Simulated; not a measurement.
# Y3H6, RPBE: a self-consistent calculation at fixed positions

Program: an electronic-structure code (development build), plane waves with its own PAW datasets. The cell is a slab in vacuum. It was generated, and needn't be a real material.

## Input

Lengths are in Å, energies in eV and positions fractional. Keys for the starting density, mixing and convergence are left out.

```yaml
crystal:
  lattice:
    - [3.699291, 0.0, 0.0]
    - [1.81821, 3.254913, 0.0]
    - [0.0, 0.0, 24.54572878]
  atoms:
    - { symbol: "Y", position: [0.171552, 0.159283, 0.36426863] }
    - { symbol: "Y", position: [0.568393, 0.494975, 0.49799856] }
    - { symbol: "Y", position: [0.862535, 0.905442, 0.62673399] }
    - { symbol: H, position: [0.525674, 0.533695, 0.40069726] }
    - { symbol: H, position: [0.896448, 0.874042, 0.53137813] }
    - { symbol: H, position: [0.198556, 0.184338, 0.65370757] }
    - { symbol: H, position: [0.893785, 0.852407, 0.34629243] }
    - { symbol: H, position: [0.252548, 0.158665, 0.46866585] }
    - { symbol: H, position: [0.520936, 0.49674, 0.59314758] }
kpoints:
  mp_grid: { grid: [6, 6, 1], shift: [0.5, 0.5, 0.0] }
magnetization:
  spin_polarized: false
scf:
  occupations: { method: fermi_dirac }
  lower_state_search: "off"
hamiltonian:
  pseudopotentials: { kind: paw }
  xc: rpbe
efield:
  axis: 3
  dipole_correction: true
  amplitude: 0.115
basis:
  ecutwfc: 420
```

## Result

- Free energy: -11666.2392 eV per cell, -1296.2488 eV per atom (its zero depends on the PAW datasets)
- Energy extrapolated to zero smearing: -11666.1886 eV per cell
- Valence electrons: 39
- k-points at the start of the run: 18
- Spin: not polarised

Electrons near each atom are the smooth valence density's integral over a sphere (radii in Å: Y 1.40, H 0.66). The spheres may overlap, only waves up to 11 Å⁻¹ are summed, and the values aren't ionic charges.

| Atom | Electrons |
|---|---|
| Y 1 | 8.84 |
| Y 2 | 8.81 |
| Y 3 | 8.84 |
| H 4 | 0.67 |
| H 5 | 0.68 |
| H 6 | 0.68 |
| H 7 | 0.71 |
| H 8 | 0.67 |
| H 9 | 0.68 |

Long-wave Fourier components of the smooth valence density, as the integral over the cell of the density times exp(-iG·r), in electrons:

| h k l | d, Å | Re | Im |
|---|---|---|---|
| 0 0 1 | 24.546 | -30.3 | -0.60 |
| 0 0 2 | 12.273 | 10.7 | 0.20 |
| 0 0 3 | 8.182 | 6.19 | 0.96 |
| 0 0 4 | 6.136 | -10.1 | -1.67 |
| 0 0 5 | 4.909 | 1.62 | 0.96 |
| 0 0 6 | 4.091 | 10.8 | 0.87 |
| 0 0 7 | 3.506 | -17.8 | -2.57 |
| 0 1 0 | 3.255 | 2.31 | -1.83 |
| 1 0 0 | 3.230 | 1.13 | 1.32 |
| 0 1 1 | 3.227 | -4.44 | 2.16 |
| 0 1 -1 | 3.227 | 4.85 | 0.13 |
| 1 1 0 | 3.203 | 3.39 | -1.21 |
| 1 0 1 | 3.202 | -4.77 | -1.31 |
| 1 0 -1 | 3.202 | 6.70 | -2.27 |

This state isn't known to be the ground state.
